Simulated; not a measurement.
# Sn4Gd4Ni4, a composed functional: a self-consistent calculation at fixed positions

Program: an electronic-structure code (development build), plane waves with its own PAW datasets. The cell is strained, with displaced atoms. It was generated, and needn't be a real material.

## Input

Lengths are in Å, energies in eV and positions fractional. Keys for the starting density, mixing and convergence are left out.

```yaml
crystal:
  lattice:
    - [7.164385, 0.059059, -0.022529]
    - [0.03656, 4.511025, 0.009002]
    - [-0.023918, 0.015438, 7.723785]
  atoms:
    - { symbol: Sn, position: [0.29023, 0.252019, 0.412756] }
    - { symbol: Sn, position: [0.209539, 0.737934, 0.914117] }
    - { symbol: Sn, position: [0.802488, 0.253416, 0.086789] }
    - { symbol: Sn, position: [0.705819, 0.745257, 0.590293] }
    - { symbol: Gd, position: [0.000726, 0.259474, 0.699866] }
    - { symbol: Gd, position: [0.49534, 0.74532, 0.200768] }
    - { symbol: Gd, position: [0.49067, 0.245748, 0.80401] }
    - { symbol: Gd, position: [0.00591, 0.75878, 0.301252] }
    - { symbol: Ni, position: [0.196742, 0.239757, 0.097823] }
    - { symbol: Ni, position: [0.300074, 0.757909, 0.584736] }
    - { symbol: Ni, position: [0.710466, 0.257081, 0.408068] }
    - { symbol: Ni, position: [0.789359, 0.757977, 0.909248] }
kpoints:
  mp_grid: { grid: [3, 4, 3], shift: [0.5, 0.5, 0.5] }
magnetization:
  spin_polarized: false
scf:
  occupations: { method: fermi_dirac }
  lower_state_search: standard
hamiltonian:
  pseudopotentials: { kind: paw }
  xc: { exchange: r2scan, correlation: pbe }
basis:
  ecutwfc: 500
```

## Result

- Free energy: -84887.0640 eV per cell, -7073.9220 eV per atom (its zero depends on the PAW datasets)
- Energy extrapolated to zero smearing: -84886.7569 eV per cell
- Valence electrons: 200
- k-points at the start of the run: 18
- Spin: not polarised

Electrons near each atom are the smooth valence density's integral over a sphere (radii in Å: Sn 1.40, Gd 1.40, Ni 1.38). The spheres may overlap, only waves up to 11 Å⁻¹ are summed, and the values aren't ionic charges.

| Atom | Electrons |
|---|---|
| Sn 1 | 12.52 |
| Sn 2 | 12.48 |
| Sn 3 | 12.47 |
| Sn 4 | 12.48 |
| Gd 5 | 15.88 |
| Gd 6 | 15.88 |
| Gd 7 | 15.88 |
| Gd 8 | 15.89 |
| Ni 9 | 17.64 |
| Ni 10 | 17.60 |
| Ni 11 | 17.56 |
| Ni 12 | 17.59 |

Long-wave Fourier components of the smooth valence density, as its integral over the cell times exp(-iG·r), in electrons:

| h k l | d, Å | Re | Im |
|---|---|---|---|
| 0 0 1 | 7.724 | -0.31 | -1.27 |
| 1 0 0 | 7.164 | 0.98 | -1.69 |
| 1 0 -1 | 5.269 | 9.10 | 2.31 |
| 1 0 1 | 5.236 | 6.39 | -1.20 |
| 0 1 0 | 4.511 | 0.29 | -0.01 |
| 0 1 1 | 3.902 | -4.67 | -0.79 |
| 0 1 -1 | 3.888 | 6.48 | 0.17 |
| 0 0 2 | 3.862 | 2.27 | 0.64 |
| 1 1 0 | 3.845 | 0.24 | -4.44 |
| 1 -1 0 | 3.789 | 0.30 | 1.97 |
| 2 0 0 | 3.582 | -33.5 | 1.40 |
| 1 1 1 | 3.442 | -18.5 | -2.73 |
| 1 1 -1 | 3.442 | -15.1 | 5.46 |
| 1 -1 -1 | 3.411 | 17.8 | 2.05 |

This state isn't known to be the ground state.
